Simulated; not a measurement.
# S8Mg2Sc4Se, r2SCAN: a self-consistent calculation at fixed positions

Program: an electronic-structure code (development build), plane waves with its own PAW datasets. The cell is a crystal's, with a point defect. It was generated, and needn't be a real material.

## Input

Lengths are in Å, energies in eV and positions fractional. Keys for the starting density, mixing and convergence are left out.

```yaml
crystal:
  lattice:
    - [-0.003984, 5.840542, 5.871287]
    - [5.280422, 0.335386, 5.531916]
    - [5.645138, 5.865887, -0.02933]
  atoms:
    - { symbol: S, position: [0.371988, 0.382939, 0.392271] }
    - { symbol: S, position: [0.403417, 0.86493, 0.864446] }
    - { symbol: S, position: [0.377366, 0.367873, 0.857281] }
    - { symbol: S, position: [0.867277, 0.403149, 0.846518] }
    - { symbol: S, position: [0.852006, 0.380569, 0.368273] }
    - { symbol: S, position: [0.870312, 0.858274, 0.857585] }
    - { symbol: S, position: [0.406095, 0.849706, 0.370438] }
    - { symbol: S, position: [0.871044, 0.868528, 0.41482] }
    - { symbol: Mg, position: [0.992053, 0.020376, 0.004011] }
    - { symbol: Mg, position: [0.233556, 0.264168, 0.247269] }
    - { symbol: Sc, position: [0.627553, 0.604626, 0.644081] }
    - { symbol: Sc, position: [0.118273, 0.631571, 0.618409] }
    - { symbol: Sc, position: [0.629334, 0.588541, 0.138998] }
    - { symbol: Sc, position: [0.612954, 0.13901, 0.612147] }
    - { symbol: Se, position: [0.983222, 0.210899, 0.162633] }
kpoints:
  mp_grid: { grid: [3, 3, 3], shift: [0.5, 0.0, 0.0] }
magnetization:
  spin_polarized: false
scf:
  occupations: { method: fermi_dirac }
  lower_state_search: "off"
hamiltonian:
  pseudopotentials: { kind: paw }
  xc: r2scan
total_charge: 2
basis:
  ecutwfc: 500
```

## Result

- Free energy: -25173.3584 eV per cell, -1678.2239 eV per atom (its zero depends on the PAW datasets)
- Energy extrapolated to zero smearing: -25173.2909 eV per cell
- Valence electrons: 126
- k-points at the start of the run: 14
- Spin: not polarised

Electrons near each atom are the smooth valence density's integral over a sphere (radii in Å: S 1.32, Mg 1.40, Sc 1.40, Se 1.40). The spheres may overlap, only waves up to 11 Å⁻¹ are summed, and the values aren't ionic charges.

| Atom | Electrons |
|---|---|
| S 1 | 5.32 |
| S 2 | 5.22 |
| S 3 | 5.25 |
| S 4 | 5.40 |
| S 5 | 5.51 |
| S 6 | 5.22 |
| S 7 | 5.23 |
| S 8 | 5.29 |
| Mg 9 | 8.90 |
| Mg 10 | 8.76 |
| Sc 11 | 9.22 |
| Sc 12 | 9.27 |
| Sc 13 | 9.28 |
| Sc 14 | 9.30 |
| Se 15 | 15.17 |

Long-wave Fourier components of the smooth valence density, as its integral over the cell times exp(-iG·r), in electrons:

| h k l | d, Å | Re | Im |
|---|---|---|---|
| 0 0 1 | 6.652 | 0.31 | -5.98 |
| 1 0 0 | 6.595 | 8.62 | 8.42 |
| 1 1 1 | 6.591 | -15.1 | -21.2 |
| 0 1 0 | 6.087 | -5.69 | -11.3 |
| 1 1 0 | 5.700 | 5.87 | -13.5 |
| 1 0 1 | 5.670 | 8.27 | -11.4 |
| 0 1 1 | 5.447 | -11.2 | -10.7 |
| 2 1 1 | 4.141 | 9.17 | -10.2 |
| 1 0 -1 | 4.080 | 21.3 | 11.8 |
| 1 1 2 | 4.067 | 3.52 | 5.59 |
| 0 1 -1 | 3.909 | 27.8 | -5.34 |
| 1 2 1 | 3.809 | 3.60 | 4.60 |
| 1 -1 0 | 3.802 | 17.1 | 10.6 |
| 2 1 0 | 3.523 | 21.4 | 8.54 |

This state isn't known to be the ground state.
